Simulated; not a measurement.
# C8H8, r2SCAN: a self-consistent calculation at fixed positions

Program: an electronic-structure code (development build), plane waves with its own PAW datasets. The cell is a slab in vacuum. It was generated, and needn't be a real material.

## Input

Lengths are in Å, energies in eV and positions fractional. Keys for the starting density, mixing and convergence are left out.

```yaml
crystal:
  lattice:
    - [8.374499, 0.0, 0.0]
    - [0.005372, -5.442213, 0.0]
    - [0.0, 0.0, 20.2733532]
  atoms:
    - { symbol: C, position: [0.387216, 0.424875, 0.42795547] }
    - { symbol: C, position: [0.383564, 0.53141, 0.4734708] }
    - { symbol: C, position: [0.959834, 0.74735, 0.48687412] }
    - { symbol: C, position: [0.708617, 0.996309, 0.45461845] }
    - { symbol: C, position: [0.947197, 0.154291, 0.41926957] }
    - { symbol: C, position: [0.791335, 0.134645, 0.42793565] }
    - { symbol: C, position: [0.04617, 0.95937, 0.45910549] }
    - { symbol: C, position: [0.8062, 0.793068, 0.48081405] }
    - { symbol: H, position: [0.028906, 0.657112, 0.50778916] }
    - { symbol: H, position: [0.576313, 0.977694, 0.46113267] }
    - { symbol: H, position: [0.537652, 0.188891, 0.57344745] }
    - { symbol: H, position: [0.236022, 0.17274, 0.58073043] }
    - { symbol: H, position: [0.189408, 0.954585, 0.45159295] }
    - { symbol: H, position: [0.724603, 0.628071, 0.50915822] }
    - { symbol: H, position: [0.890584, 0.237014, 0.55975347] }
    - { symbol: H, position: [0.391014, 0.639329, 0.52253678] }
kpoints:
  mp_grid: { grid: [2, 4, 1], shift: [0.0, 0.0, 0.0] }
magnetization:
  spin_polarized: false
scf:
  occupations: { method: gaussian, width: 0.0195 }
  lower_state_search: "off"
hamiltonian:
  pseudopotentials: { kind: paw }
  xc: r2scan
efield:
  axis: 3
  dipole_correction: true
  amplitude: 0.122
basis:
  ecutwfc: 500
```

## Result

- Free energy: -2115.0280 eV per cell, -132.1892 eV per atom (its zero depends on the PAW datasets)
- Energy extrapolated to zero smearing: -2115.0251 eV per cell
- Valence electrons: 40
- k-points at the start of the run: 6
- Spin: not polarised

Electrons near each atom are the smooth valence density's integral over a sphere (radii in Å: C 1.06, H 0.66). The spheres may overlap, only waves up to 11 Å⁻¹ are summed, and the values aren't ionic charges.

| Atom | Electrons |
|---|---|
| C 1 | 4.44 |
| C 2 | 4.77 |
| C 3 | 4.94 |
| C 4 | 5.01 |
| C 5 | 4.16 |
| C 6 | 4.95 |
| C 7 | 4.08 |
| C 8 | 4.52 |
| H 9 | 1.19 |
| H 10 | 0.81 |
| H 11 | 0.39 |
| H 12 | 0.38 |
| H 13 | 0.73 |
| H 14 | 0.69 |
| H 15 | 0.40 |
| H 16 | 0.75 |

Long-wave Fourier components of the smooth valence density, as the integral over the cell of the density times exp(-iG·r), in electrons:

| h k l | d, Å | Re | Im |
|---|---|---|---|
| 0 0 1 | 20.273 | -37.4 | -8.05 |
| 0 0 2 | 10.137 | 30.3 | 14.4 |
| 1 0 0 | 8.374 | 5.71 | 6.28 |
| 1 0 1 | 7.740 | -3.59 | -7.45 |
| 1 0 -1 | 7.740 | -7.17 | -4.43 |
| 0 0 3 | 6.758 | -20.8 | -17.8 |
| 1 0 2 | 6.456 | 1.36 | 7.60 |
| 1 0 -2 | 6.456 | 7.65 | 2.41 |
| 0 1 0 | 5.442 | 5.79 | 1.23 |
| 1 0 3 | 5.259 | 0.43 | -6.67 |
| 1 0 -3 | 5.259 | -7.15 | -0.69 |
| 0 1 1 | 5.256 | -6.39 | -4.07 |
| 0 1 -1 | 5.256 | -4.10 | -0.15 |
| 0 0 4 | 5.068 | 11.2 | 18.1 |

This state isn't known to be the ground state.
